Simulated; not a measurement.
# K4HgP, r2SCAN: a self-consistent calculation at fixed positions

Program: an electronic-structure code (development build), plane waves with its own PAW datasets. The cell is a crystal's, with a point defect. It was generated, and needn't be a real material.

## Input

Lengths are in Å, energies in eV and positions fractional. Keys for the starting density, mixing and convergence are left out.

```yaml
crystal:
  lattice:
    - [2.737868, 5.151667, 0.23602]
    - [-2.961499, 5.280781, 0.04948]
    - [0.370336, -3.216108, 8.897335]
  atoms:
    - { symbol: K, position: [0.368508, 0.432554, 0.135339] }
    - { symbol: K, position: [0.583471, 0.647401, 0.829436] }
    - { symbol: Hg, position: [0.044097, 0.973499, 0.016623] }
    - { symbol: P, position: [0.056935, 0.155489, 0.246737] }
    - { symbol: K, position: [0.191234, 0.242321, 0.619852] }
    - { symbol: K, position: [0.810751, 0.791824, 0.387111] }
kpoints:
  mp_grid: { grid: [4, 4, 2], shift: [0.0, 0.0, 0.0] }
magnetization:
  spin_polarized: false
scf:
  occupations: { method: fermi_dirac }
  lower_state_search: "off"
hamiltonian:
  pseudopotentials: { kind: paw }
  xc: r2scan
total_charge: 1
basis:
  ecutwfc: 500
```

## Result

- Free energy: -20761.3349 eV per cell, -3460.2225 eV per atom (its zero depends on the PAW datasets)
- Energy extrapolated to zero smearing: -20761.3222 eV per cell
- Valence electrons: 60
- k-points at the start of the run: 20
- Spin: not polarised

Electrons near each atom are the smooth valence density's integral over a sphere (radii in Å: K 1.40, Hg 1.40, P 1.39). The spheres may overlap, only waves up to 11 Å⁻¹ are summed, and the values aren't ionic charges.

| Atom | Electrons |
|---|---|
| K 1 | 7.81 |
| K 2 | 7.79 |
| Hg 3 | 18.80 |
| P 4 | 4.68 |
| K 5 | 7.79 |
| K 6 | 7.79 |

Long-wave Fourier components of the smooth valence density, as its integral over the cell times exp(-iG·r), in electrons:

| h k l | d, Å | Re | Im |
|---|---|---|---|
| 0 0 1 | 8.967 | 16.1 | -5.43 |
| 1 1 -1 | 5.056 | 15.6 | 2.24 |
| 0 1 0 | 4.974 | 10.3 | 2.26 |
| 1 1 0 | 4.953 | 8.67 | -4.18 |
| 1 0 0 | 4.890 | 14.0 | -7.44 |
| 0 1 -1 | 4.812 | 9.32 | 6.89 |
| 0 0 2 | 4.483 | 8.99 | -4.21 |
| 1 0 -1 | 4.478 | 6.08 | -0.02 |
| 1 0 1 | 4.129 | 5.93 | -11.7 |
| 1 1 -2 | 4.004 | 7.84 | 7.74 |
| 0 1 1 | 3.999 | 7.38 | 0.23 |
| 1 1 1 | 3.856 | 34.6 | -5.15 |
| 0 1 -2 | 3.758 | 33.1 | 2.08 |
| 1 0 -2 | 3.475 | 32.2 | -0.48 |

This state isn't known to be the ground state.
